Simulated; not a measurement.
# F12K4Ir2, a composed functional: a self-consistent calculation at fixed positions

Program: an electronic-structure code (development build), plane waves with its own PAW datasets. The cell is a slab in vacuum. It was generated, and needn't be a real material.

## Input

Lengths are in Å, energies in eV and positions fractional. Keys for the starting density, mixing and convergence are left out.

```yaml
crystal:
  lattice:
    - [5.632635, 0.0, 0.0]
    - [-0.038938, -4.659684, 0.0]
    - [0.0, 0.0, 26.01111685]
  atoms:
    - { symbol: F, position: [0.698894, 0.211605, 0.4831697] }
    - { symbol: F, position: [0.250138, 0.24012, 0.67321665] }
    - { symbol: F, position: [0.981998, 0.20009, 0.38913305] }
    - { symbol: F, position: [0.481845, 0.247756, 0.5761489] }
    - { symbol: F, position: [0.233327, 0.199289, 0.48345571] }
    - { symbol: F, position: [0.747877, 0.202483, 0.67016685] }
    - { symbol: F, position: [0.715784, 0.77499, 0.36004437] }
    - { symbol: F, position: [0.258027, 0.761552, 0.54994243] }
    - { symbol: F, position: [0.208047, 0.787252, 0.36145847] }
    - { symbol: F, position: [0.699596, 0.79379, 0.54839399] }
    - { symbol: F, position: [0.483332, 0.78308, 0.4549702] }
    - { symbol: F, position: [0.003038, 0.768222, 0.63647856] }
    - { symbol: K, position: [0.989287, 0.708408, 0.4485763] }
    - { symbol: K, position: [0.477024, 0.694988, 0.63906022] }
    - { symbol: K, position: [0.465727, 0.315905, 0.38861783] }
    - { symbol: K, position: [0.957658, 0.286605, 0.58062525] }
    - { symbol: Ir, position: [0.964069, 0.003829, 0.32678335] }
    - { symbol: Ir, position: [0.500989, 0.989753, 0.51538019] }
kpoints:
  mp_grid: { grid: [3, 4, 1], shift: [0.5, 0.5, 0.0] }
magnetization:
  spin_polarized: false
scf:
  occupations: { method: gaussian, width: 0.0197 }
  lower_state_search: "off"
hamiltonian:
  pseudopotentials: { kind: paw }
  xc: { exchange: r2scan, correlation: pbesol }
efield:
  axis: 3
  dipole_correction: true
basis:
  ecutwfc: 500
```

## Result

- Free energy: -39835.9859 eV per cell, -2213.1103 eV per atom (its zero depends on the PAW datasets)
- Energy extrapolated to zero smearing: -39835.9805 eV per cell
- Valence electrons: 154
- k-points at the start of the run: 6
- Spin: not polarised

Electrons near each atom are the smooth valence density's integral over a sphere (radii in Å: F 0.96, K 1.40, Ir 1.40). The spheres may overlap, only waves up to 11 Å⁻¹ are summed, and the values aren't ionic charges.

| Atom | Electrons |
|---|---|
| F 1 | 6.92 |
| F 2 | 6.46 |
| F 3 | 6.78 |
| F 4 | 6.73 |
| F 5 | 6.77 |
| F 6 | 6.46 |
| F 7 | 6.74 |
| F 8 | 6.75 |
| F 9 | 6.76 |
| F 10 | 6.95 |
| F 11 | 6.84 |
| F 12 | 6.54 |
| K 13 | 7.83 |
| K 14 | 7.84 |
| K 15 | 7.83 |
| K 16 | 7.84 |
| Ir 17 | 16.09 |
| Ir 18 | 17.73 |

Long-wave Fourier components of the smooth valence density, as the integral over the cell of the density times exp(-iG·r), in electrons:

| h k l | d, Å | Re | Im |
|---|---|---|---|
| 0 0 1 | 26.011 | -119 | -4.11 |
| 0 0 2 | 13.006 | 42.7 | 3.15 |
| 0 0 3 | 8.670 | 14.9 | 2.73 |
| 0 0 4 | 6.503 | -20.6 | -9.17 |
| 1 0 0 | 5.632 | -3.65 | 1.52 |
| 1 0 1 | 5.505 | 13.6 | -14.8 |
| 1 0 -1 | 5.505 | 7.89 | 14.1 |
| 0 0 5 | 5.202 | -8.93 | 12.4 |
| 1 0 2 | 5.169 | -26.0 | 13.5 |
| 1 0 -2 | 5.169 | -22.0 | -17.1 |
| 1 0 3 | 4.723 | 26.8 | -1.61 |
| 1 0 -3 | 4.723 | 30.3 | 6.41 |
| 0 1 0 | 4.660 | 32.5 | 1.10 |
| 0 1 1 | 4.587 | -16.4 | -13.4 |

This state isn't known to be the ground state.
